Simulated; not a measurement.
# P4Ir2, r2SCAN: a self-consistent calculation at fixed positions

Program: an electronic-structure code (development build), plane waves with its own PAW datasets. The cell is a known structure type with other elements put in, at an estimated volume. It was generated, and needn't be a real material.

## Input

Lengths are in Å, energies in eV and positions fractional. Keys for the starting density, mixing and convergence are left out.

```yaml
crystal:
  lattice:
    - [0.0, 3.115769, 0.0]
    - [4.17993, -1.557885, 0.0]
    - [-0.578955, 1.557885, -6.399316]
  atoms:
    - { symbol: P, position: [0.138, 0.2519, 0.9759] }
    - { symbol: P, position: [0.862, 0.7481, 0.0241] }
    - { symbol: P, position: [0.5988, 0.8008, 0.6032] }
    - { symbol: P, position: [0.4012, 0.1992, 0.3968] }
    - { symbol: Ir, position: [0.8418, 0.3901, 0.7065] }
    - { symbol: Ir, position: [0.1582, 0.6099, 0.2935] }
kpoints:
  mp_grid: { grid: [6, 4, 3], shift: [0.5, 0.0, 0.5] }
magnetization:
  spin_polarized: false
scf:
  occupations: { method: fermi_dirac }
  lower_state_search: "off"
hamiltonian:
  pseudopotentials: { kind: paw }
  xc: r2scan
basis:
  ecutwfc: 500
```

## Result

- Free energy: -26932.8999 eV per cell, -4488.8166 eV per atom (its zero depends on the PAW datasets)
- Energy extrapolated to zero smearing: -26932.8405 eV per cell
- Valence electrons: 54
- k-points at the start of the run: 36
- Spin: not polarised

Electrons near each atom are the smooth valence density's integral over a sphere (radii in Å: P 1.39, Ir 1.40). The spheres may overlap, only waves up to 11 Å⁻¹ are summed, and the values aren't ionic charges.

| Atom | Electrons |
|---|---|
| P 1 | 5.07 |
| P 2 | 5.07 |
| P 3 | 4.87 |
| P 4 | 4.87 |
| Ir 5 | 16.41 |
| Ir 6 | 16.41 |

Long-wave Fourier components of the smooth valence density, as its integral over the cell times exp(-iG·r), in electrons:

| h k l | d, Å | Re | Im |
|---|---|---|---|
| 0 0 1 | 6.399 | -6.55 | 0.00 |
| 0 1 0 | 4.163 | -17.8 | 0.00 |
| 0 1 -1 | 3.643 | -8.69 | 0.00 |
| 0 1 1 | 3.354 | 15.2 | 0.00 |
| 0 0 2 | 3.200 | -13.3 | 0.00 |
| 1 -1 1 | 2.865 | 9.84 | 0.00 |
| 1 0 0 | 2.865 | 9.85 | 0.00 |
| 1 0 1 | 2.826 | -14.7 | 0.00 |
| 1 -1 0 | 2.826 | -14.7 | 0.00 |
| 0 1 -2 | 2.655 | 14.5 | 0.00 |
| 1 0 -1 | 2.445 | 13.4 | 0.00 |
| 1 -1 2 | 2.445 | 13.4 | 0.00 |
| 0 1 2 | 2.433 | 7.74 | 0.00 |
| 1 0 2 | 2.374 | 1.54 | 0.00 |

This state isn't known to be the ground state.
